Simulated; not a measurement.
# Zr4N4Br4, BLYP: a self-consistent calculation at fixed positions

Program: an electronic-structure code (development build), plane waves with its own PAW datasets. The cell is strained, with displaced atoms. It was generated, and needn't be a real material.

## Input

Lengths are in Å, energies in eV and positions fractional. Keys for the starting density, mixing and convergence are left out.

```yaml
crystal:
  lattice:
    - [4.17621, 0.035079, -0.011243]
    - [0.061039, 7.278922, 0.009355]
    - [-0.023767, 0.011365, 8.683999]
  atoms:
    - { symbol: Zr, position: [0.999804, 0.256631, 0.094168] }
    - { symbol: Zr, position: [0.009254, 0.756051, 0.093697] }
    - { symbol: Zr, position: [0.495862, 0.998292, 0.911918] }
    - { symbol: Zr, position: [0.521129, 0.50804, 0.905897] }
    - { symbol: "N", position: [0.018772, 0.010237, 0.977549] }
    - { symbol: "N", position: [0.023891, 0.4969, 0.970867] }
    - { symbol: "N", position: [0.497963, 0.249495, 0.036899] }
    - { symbol: "N", position: [0.499843, 0.733504, 0.033974] }
    - { symbol: Br, position: [0.985713, 0.995846, 0.357742] }
    - { symbol: Br, position: [0.999354, 0.49397, 0.349721] }
    - { symbol: Br, position: [0.488502, 0.251959, 0.653379] }
    - { symbol: Br, position: [0.493691, 0.750761, 0.651986] }
kpoints:
  mp_grid: { grid: [4, 3, 2], shift: [0.0, 0.5, 0.5] }
magnetization:
  spin_polarized: false
scf:
  occupations: { method: gaussian, width: 0.0208 }
  lower_state_search: "off"
hamiltonian:
  pseudopotentials: { kind: paw }
  xc: blyp
basis:
  ecutwfc: 420
```

## Result

- Free energy: -29526.5129 eV per cell, -2460.5427 eV per atom (its zero depends on the PAW datasets)
- Energy extrapolated to zero smearing: -29526.5129 eV per cell
- Valence electrons: 96
- k-points at the start of the run: 12
- Spin: not polarised

Electrons near each atom are the smooth valence density's integral over a sphere (radii in Å: Zr 1.40, N 1.02, Br 1.40). The spheres may overlap, only waves up to 11 Å⁻¹ are summed, and the values aren't ionic charges.

| Atom | Electrons |
|---|---|
| Zr 1 | 10.38 |
| Zr 2 | 10.24 |
| Zr 3 | 10.21 |
| Zr 4 | 10.34 |
| N 5 | 5.11 |
| N 6 | 5.08 |
| N 7 | 5.04 |
| N 8 | 5.11 |
| Br 9 | 6.06 |
| Br 10 | 6.08 |
| Br 11 | 6.07 |
| Br 12 | 6.08 |

Long-wave Fourier components of the smooth valence density, as its integral over the cell times exp(-iG·r), in electrons:

| h k l | d, Å | Re | Im |
|---|---|---|---|
| 0 0 1 | 8.684 | 39.7 | -0.62 |
| 0 1 0 | 7.278 | -0.58 | 0.07 |
| 0 1 1 | 5.585 | -0.88 | -0.17 |
| 0 1 -1 | 5.571 | -0.10 | 0.32 |
| 0 0 2 | 4.342 | 23.3 | -0.97 |
| 1 0 0 | 4.176 | -0.02 | -0.90 |
| 1 0 -1 | 3.771 | -0.53 | 25.0 |
| 1 0 1 | 3.755 | -0.15 | -26.5 |
| 0 1 2 | 3.733 | 0.18 | -0.19 |
| 0 1 -2 | 3.724 | 1.06 | 0.25 |
| 1 1 0 | 3.648 | 0.49 | -1.48 |
| 0 2 0 | 3.639 | 0.05 | -0.02 |
| 1 -1 0 | 3.596 | 0.18 | 0.11 |
| 1 1 -1 | 3.368 | -0.69 | -1.35 |

This state isn't known to be the ground state.
